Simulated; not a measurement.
# CuRbO2, r2SCAN0: a self-consistent calculation at fixed positions

Program: an electronic-structure code (development build), plane waves with its own PAW datasets. The cell is a known structure type with other elements put in, at an estimated volume. It was generated, and needn't be a real material.

## Input

Lengths are in Å, energies in eV and positions fractional. Keys for the starting density, mixing and convergence are left out.

```yaml
crystal:
  lattice:
    - [1.995396, 3.456125, 0.0]
    - [-1.995396, 3.456125, 0.0]
    - [0.0, -2.304083, 6.207896]
  atoms:
    - { symbol: Cu, position: [0.0, 0.0, 0.0], spin: 1.0 }
    - { symbol: Rb, position: [0.5, 0.5, 0.5], spin: 0.0 }
    - { symbol: O, position: [0.108, 0.108, 0.324], spin: 0.0 }
    - { symbol: O, position: [0.892, 0.892, 0.676], spin: 0.0 }
kpoints:
  mp_grid: { grid: [5, 5, 3], shift: [0, 0, 0] }
magnetization:
  spin_polarized: true
scf:
  occupations: { method: fermi_dirac }
hamiltonian:
  pseudopotentials: { kind: paw }
  xc: r2scan0
basis:
  ecutwfc: 500
```

## Result

- Free energy: -11038.3187 eV per cell, -2759.5797 eV per atom (its zero depends on the PAW datasets)
- Energy extrapolated to zero smearing: -11038.3187 eV per cell
- Valence electrons: 40
- k-points at the start of the run: 24
- Spin: collinear
- Total spin moment of the cell: about 0.0 μB

Electrons near each atom are the smooth valence density's integral over a sphere (radii in Å: Cu 1.40, Rb 1.40, O 0.95). The spheres may overlap, only waves up to 11 Å⁻¹ are summed, and the values aren't ionic charges. The spin moments are the program's own, from other spheres that don't overlap.

| Atom | Electrons | Spin moment, μB |
|---|---|---|
| Cu 1 | 18.31 | 0.00 |
| Rb 2 | 7.59 | 0.00 |
| O 3 | 5.43 | -0.81 |
| O 4 | 5.43 | 0.81 |

Long-wave Fourier components of the smooth valence density, as the integral over the cell of the density times exp(-iG·r), in electrons:

| h k l | d, Å | Re | Im |
|---|---|---|---|
| 0 0 1 | 6.208 | 5.18 | 0.00 |
| 0 1 0 | 3.398 | 17.9 | -0.08 |
| 1 1 -1 | 3.398 | 17.9 | 0.00 |
| 1 0 0 | 3.398 | 17.9 | 0.08 |
| 0 1 -1 | 3.240 | 21.7 | 0.17 |
| 1 1 0 | 3.240 | 21.7 | 0.00 |
| 1 0 -1 | 3.240 | 21.7 | -0.17 |
| 0 0 2 | 3.104 | 13.8 | 0.00 |
| 0 1 1 | 2.775 | 10.2 | -0.12 |
| 1 0 1 | 2.775 | 10.2 | 0.12 |
| 1 1 -2 | 2.775 | 10.2 | 0.00 |
| 0 1 -2 | 2.534 | 2.73 | -0.03 |
| 1 1 1 | 2.534 | 2.73 | 0.00 |
| 1 0 -2 | 2.534 | 2.73 | 0.03 |

This state isn't known to be the ground state.
